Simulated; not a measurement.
# Tl4Sb4Ir8, PBE: a self-consistent calculation at fixed positions

Program: an electronic-structure code (development build), plane waves with its own PAW datasets. The cell is a known structure type with other elements put in, then strained and with its atoms displaced. It was generated, and needn't be a real material.

## Input

Lengths are in Å, energies in eV and positions fractional. Keys for the starting density, mixing and convergence are left out.

```yaml
crystal:
  lattice:
    - [5.62025, 0.013629, 0.057583]
    - [-1.306365, 5.827373, -0.044585]
    - [-1.484738, -2.722866, 10.337805]
  atoms:
    - { symbol: Tl, position: [0.56076, 0.322433, 0.663619] }
    - { symbol: Tl, position: [0.438242, 0.700362, 0.342076] }
    - { symbol: Tl, position: [0.125667, 0.283828, 0.927217] }
    - { symbol: Tl, position: [0.886386, 0.710748, 0.084459] }
    - { symbol: Sb, position: [0.608316, 0.226706, 0.156853] }
    - { symbol: Sb, position: [0.413949, 0.781831, 0.840271] }
    - { symbol: Sb, position: [0.055121, 0.231402, 0.406383] }
    - { symbol: Sb, position: [0.945606, 0.782515, 0.591965] }
    - { symbol: Ir, position: [0.416315, 0.823885, 0.091506] }
    - { symbol: Ir, position: [0.58677, 0.181205, 0.904547] }
    - { symbol: Ir, position: [0.998937, 0.229473, 0.179482] }
    - { symbol: Ir, position: [0.009602, 0.792855, 0.832076] }
    - { symbol: Ir, position: [0.616456, 0.205225, 0.380835] }
    - { symbol: Ir, position: [0.366843, 0.787597, 0.6165] }
    - { symbol: Ir, position: [0.986728, 0.801902, 0.358717] }
    - { symbol: Ir, position: [0.015908, 0.191681, 0.64015] }
kpoints:
  mp_grid: { grid: [4, 3, 2], shift: [0.5, 0.0, 0.5] }
magnetization:
  spin_polarized: false
scf:
  occupations: { method: fermi_dirac }
  lower_state_search: "off"
hamiltonian:
  pseudopotentials: { kind: paw }
  xc: pbe
basis:
  ecutwfc: 420
```

## Result

- Free energy: -167181.0454 eV per cell, -10448.8153 eV per atom (its zero depends on the PAW datasets)
- Energy extrapolated to zero smearing: -167180.8731 eV per cell
- Valence electrons: 248
- k-points at the start of the run: 12
- Spin: not polarised

Electrons near each atom are the smooth valence density's integral over a sphere (radii in Å: Tl 1.40, Sb 1.40, Ir 1.40). The spheres may overlap, only waves up to 11 Å⁻¹ are summed, and the values aren't ionic charges.

| Atom | Electrons |
|---|---|
| Tl 1 | 11.27 |
| Tl 2 | 11.30 |
| Tl 3 | 11.32 |
| Tl 4 | 11.31 |
| Sb 5 | 13.99 |
| Sb 6 | 13.90 |
| Sb 7 | 13.58 |
| Sb 8 | 13.70 |
| Ir 9 | 16.03 |
| Ir 10 | 16.08 |
| Ir 11 | 16.31 |
| Ir 12 | 16.10 |
| Ir 13 | 16.02 |
| Ir 14 | 16.10 |
| Ir 15 | 15.99 |
| Ir 16 | 16.02 |

Long-wave Fourier components of the smooth valence density, as its integral over the cell times exp(-iG·r), in electrons:

| h k l | d, Å | Re | Im |
|---|---|---|---|
| 0 0 1 | 10.338 | -2.29 | -1.02 |
| 0 1 0 | 5.631 | 31.2 | -0.04 |
| 0 1 -1 | 5.591 | 16.8 | -2.50 |
| 1 0 0 | 5.392 | 11.2 | -1.10 |
| 1 0 -1 | 5.192 | -32.7 | 2.91 |
| 0 0 2 | 5.169 | -6.24 | 0.86 |
| 1 -1 0 | 4.507 | -25.2 | -0.33 |
| 0 1 1 | 4.481 | -15.0 | 0.87 |
| 1 0 1 | 4.454 | -1.62 | -0.74 |
| 0 1 -2 | 4.422 | -0.69 | -1.16 |
| 1 -1 1 | 4.213 | -6.61 | 2.57 |
| 1 0 -2 | 4.134 | -2.95 | 0.09 |
| 1 -1 -1 | 4.054 | -24.5 | -3.87 |
| 1 1 -1 | 3.617 | -15.4 | -3.64 |

This state isn't known to be the ground state.
